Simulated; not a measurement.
# Na4S4C4N4, a composed functional: a self-consistent calculation at fixed positions

Program: an electronic-structure code (development build), plane waves with its own PAW datasets. The cell is strained, with displaced atoms. It was generated, and needn't be a real material.

## Input

Lengths are in Å, energies in eV and positions fractional. Keys for the starting density, mixing and convergence are left out.

```yaml
crystal:
  lattice:
    - [13.597122, 0.065562, 0.011678]
    - [0.020041, 4.171833, 0.010788]
    - [0.00494, 0.01493, 5.745114]
  atoms:
    - { symbol: Na, position: [0.393277, 0.243159, 0.922127] }
    - { symbol: Na, position: [0.104966, 0.769926, 0.459385] }
    - { symbol: Na, position: [0.899535, 0.28667, 0.561905] }
    - { symbol: Na, position: [0.619487, 0.757234, 0.084335] }
    - { symbol: S, position: [0.206108, 0.228979, 0.102916] }
    - { symbol: S, position: [0.316534, 0.746571, 0.620915] }
    - { symbol: S, position: [0.678495, 0.269084, 0.399138] }
    - { symbol: S, position: [0.813787, 0.778678, 0.877912] }
    - { symbol: C, position: [0.12618, 0.258392, 0.878163] }
    - { symbol: C, position: [0.383494, 0.734042, 0.37187] }
    - { symbol: C, position: [0.615864, 0.24998, 0.635811] }
    - { symbol: C, position: [0.900034, 0.729874, 0.113641] }
    - { symbol: "N", position: [0.063179, 0.262195, 0.707608] }
    - { symbol: "N", position: [0.443397, 0.745965, 0.20768] }
    - { symbol: "N", position: [0.554692, 0.259459, 0.782531] }
    - { symbol: "N", position: [0.946433, 0.771531, 0.294325] }
kpoints:
  mp_grid: { grid: [2, 4, 3], shift: [0.0, 0.5, 0.5] }
magnetization:
  spin_polarized: false
scf:
  occupations: { method: fermi_dirac }
  lower_state_search: "off"
hamiltonian:
  pseudopotentials: { kind: paw }
  xc: { exchange: pbe, correlation: lda }
basis:
  ecutwfc: 420
```

## Result

- Free energy: -12260.5645 eV per cell, -766.2853 eV per atom (its zero depends on the PAW datasets)
- Energy extrapolated to zero smearing: -12260.5645 eV per cell
- Valence electrons: 96
- k-points at the start of the run: 12
- Spin: not polarised

Electrons near each atom are the smooth valence density's integral over a sphere (radii in Å: Na 1.40, S 1.32, C 1.06, N 1.02). The spheres may overlap, only waves up to 11 Å⁻¹ are summed, and the values aren't ionic charges.

| Atom | Electrons |
|---|---|
| Na 1 | 8.28 |
| Na 2 | 8.23 |
| Na 3 | 8.22 |
| Na 4 | 8.21 |
| S 5 | 5.56 |
| S 6 | 5.58 |
| S 7 | 5.77 |
| S 8 | 5.40 |
| C 9 | 4.31 |
| C 10 | 4.50 |
| C 11 | 4.87 |
| C 12 | 4.42 |
| N 13 | 5.05 |
| N 14 | 5.14 |
| N 15 | 5.31 |
| N 16 | 5.19 |

Long-wave Fourier components of the smooth valence density, as its integral over the cell times exp(-iG·r), in electrons:

| h k l | d, Å | Re | Im |
|---|---|---|---|
| 1 0 0 | 13.597 | -0.33 | -0.82 |
| 2 0 0 | 6.798 | 8.42 | -0.02 |
| 0 0 1 | 5.745 | -1.19 | 2.03 |
| 1 0 1 | 5.295 | -12.8 | 0.60 |
| 1 0 -1 | 5.289 | -15.9 | -1.19 |
| 3 0 0 | 4.532 | 3.61 | 1.30 |
| 2 0 1 | 4.392 | -3.05 | 1.29 |
| 2 0 -1 | 4.384 | -2.28 | 1.48 |
| 0 1 0 | 4.172 | -0.38 | 0.02 |
| 1 1 0 | 3.999 | -1.12 | -0.07 |
| 1 -1 0 | 3.977 | 0.93 | -2.66 |
| 2 1 0 | 3.571 | -2.91 | -1.84 |
| 3 0 1 | 3.561 | -1.35 | -2.51 |
| 3 0 -1 | 3.555 | -6.19 | 3.24 |

This state isn't known to be the ground state.
